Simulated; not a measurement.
# Cl2, r2SCAN: a self-consistent calculation at fixed positions

Program: an electronic-structure code (development build), plane waves with its own PAW datasets. The system is an isolated atom, molecule or cluster in a periodic box.

## Input

Lengths are in Å, energies in eV and positions fractional. Keys for the starting density, mixing and convergence are left out.

```yaml
crystal:
  lattice:
    - [10.463075, 0.0, 0.0]
    - [0.0, 13.584358, 0.0]
    - [0.0, 0.0, 12.672352]
  atoms:
    - { symbol: Cl, position: [0.565002, 0.18116, 0.218915] }
    - { symbol: Cl, position: [0.700613, 0.026764, 0.155679] }
kpoints:
  mp_grid: { grid: [1, 1, 1], shift: [0.0, 0.0, 0.0] }
magnetization:
  spin_polarized: false
scf:
  occupations: { method: fermi_dirac }
  lower_state_search: "off"
hamiltonian:
  pseudopotentials: { kind: paw }
  xc: r2scan
basis:
  ecutwfc: 500
```

## Result

- Free energy: -2165.2986 eV per cell, -1082.6493 eV per atom (its zero depends on the PAW datasets)
- Energy extrapolated to zero smearing: -2165.2714 eV per cell
- Valence electrons: 14
- k-points at the start of the run: 1
- Spin: not polarised

Electrons near each atom are the smooth valence density's integral over a sphere (radii in Å: Cl 1.28). The spheres may overlap, only waves up to 11 Å⁻¹ are summed, and the values aren't ionic charges.

| Atom | Electrons |
|---|---|
| Cl 1 | 5.84 |
| Cl 2 | 5.84 |

Long-wave Fourier components of the smooth valence density, as its integral over the cell times exp(-iG·r), in electrons:

| h k l | d, Å | Re | Im |
|---|---|---|---|
| 0 1 0 | 13.584 | 9.51 | -7.28 |
| 0 0 1 | 12.672 | 5.04 | -12.1 |
| 1 0 0 | 10.463 | -8.06 | 8.89 |
| 0 1 1 | 9.266 | -2.59 | -9.76 |
| 0 1 -1 | 9.266 | 10.7 | 6.19 |
| 1 1 0 | 8.289 | -1.05 | 12.6 |
| 1 -1 0 | 8.289 | -7.76 | 1.42 |
| 1 0 1 | 8.068 | 5.22 | 11.1 |
| 1 0 -1 | 8.068 | -9.67 | -3.45 |
| 1 1 1 | 6.937 | 10.4 | 5.37 |
| 1 1 -1 | 6.937 | -11.4 | 3.66 |
| 1 -1 1 | 6.937 | -1.95 | 9.04 |
| 1 -1 -1 | 6.937 | -3.02 | -4.65 |
| 0 2 0 | 6.792 | 1.81 | -6.70 |

This state isn't known to be the ground state.
